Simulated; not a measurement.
# ScAg, a composed functional: a self-consistent calculation at fixed positions

Program: an electronic-structure code (development build), plane waves with its own PAW datasets. The cell is a known structure type with other elements put in, at an estimated volume. It was generated, and needn't be a real material.

## Input

Lengths are in Å, energies in eV and positions fractional. Keys for the starting density, mixing and convergence are left out.

```yaml
crystal:
  lattice:
    - [3.488152, 0.0, 0.0]
    - [0.0, 3.488152, 0.0]
    - [0.0, 0.0, 3.488152]
  atoms:
    - { symbol: Sc, position: [0.5, 0.5, 0.5] }
    - { symbol: Ag, position: [0.0, 0.0, 0.0] }
kpoints:
  mp_grid: { grid: [3, 3, 3], shift: [0, 0, 0] }
magnetization:
  spin_polarized: false
scf:
  occupations: { method: fermi_dirac }
hamiltonian:
  pseudopotentials: { kind: paw }
  xc: { exchange: pbe, correlation: pbe, exx: { coeff: 0.28 } }
basis:
  ecutwfc: 420
```

## Result

The hybrid ran on the mesh above. Its free energy and density were then corrected to a 5×5×5 mesh, by adding the change that a PBE run showed between the two meshes.

- Free energy: -9729.8843 eV per cell, -4864.9421 eV per atom (its zero depends on the PAW datasets)
- Valence electrons: 30
- k-points at the start of the run: 4
- Spin: not polarised

Electrons near each atom are the smooth valence density's integral over a sphere (radii in Å: Sc 1.40, Ag 1.40). The spheres may overlap, only waves up to 11 Å⁻¹ are summed, and the values aren't ionic charges.

| Atom | Electrons |
|---|---|
| Sc 1 | 9.32 |
| Ag 2 | 18.16 |

Long-wave Fourier components of the smooth valence density, as its integral over the cell times exp(-iG·r), in electrons:

| h k l | d, Å | Re | Im |
|---|---|---|---|
| 0 0 1 | 3.488 | 6.99 | 0.00 |
| 0 1 0 | 3.488 | 6.99 | 0.00 |
| 1 0 0 | 3.488 | 6.99 | 0.00 |
| 0 1 1 | 2.466 | 15.8 | 0.00 |
| 0 1 -1 | 2.466 | 15.8 | 0.00 |
| 1 0 1 | 2.466 | 15.8 | 0.00 |
| 1 0 -1 | 2.466 | 15.8 | 0.00 |
| 1 1 0 | 2.466 | 15.8 | 0.00 |
| 1 -1 0 | 2.466 | 15.8 | 0.00 |
| 1 1 1 | 2.014 | 4.19 | 0.00 |
| 1 1 -1 | 2.014 | 4.19 | 0.00 |
| 1 -1 1 | 2.014 | 4.19 | 0.00 |
| 1 -1 -1 | 2.014 | 4.19 | 0.00 |
| 0 0 2 | 1.744 | 10.0 | 0.00 |

A later search on this cell and these settings reached a state 32 meV per atom lower, so the state above isn't the ground state.
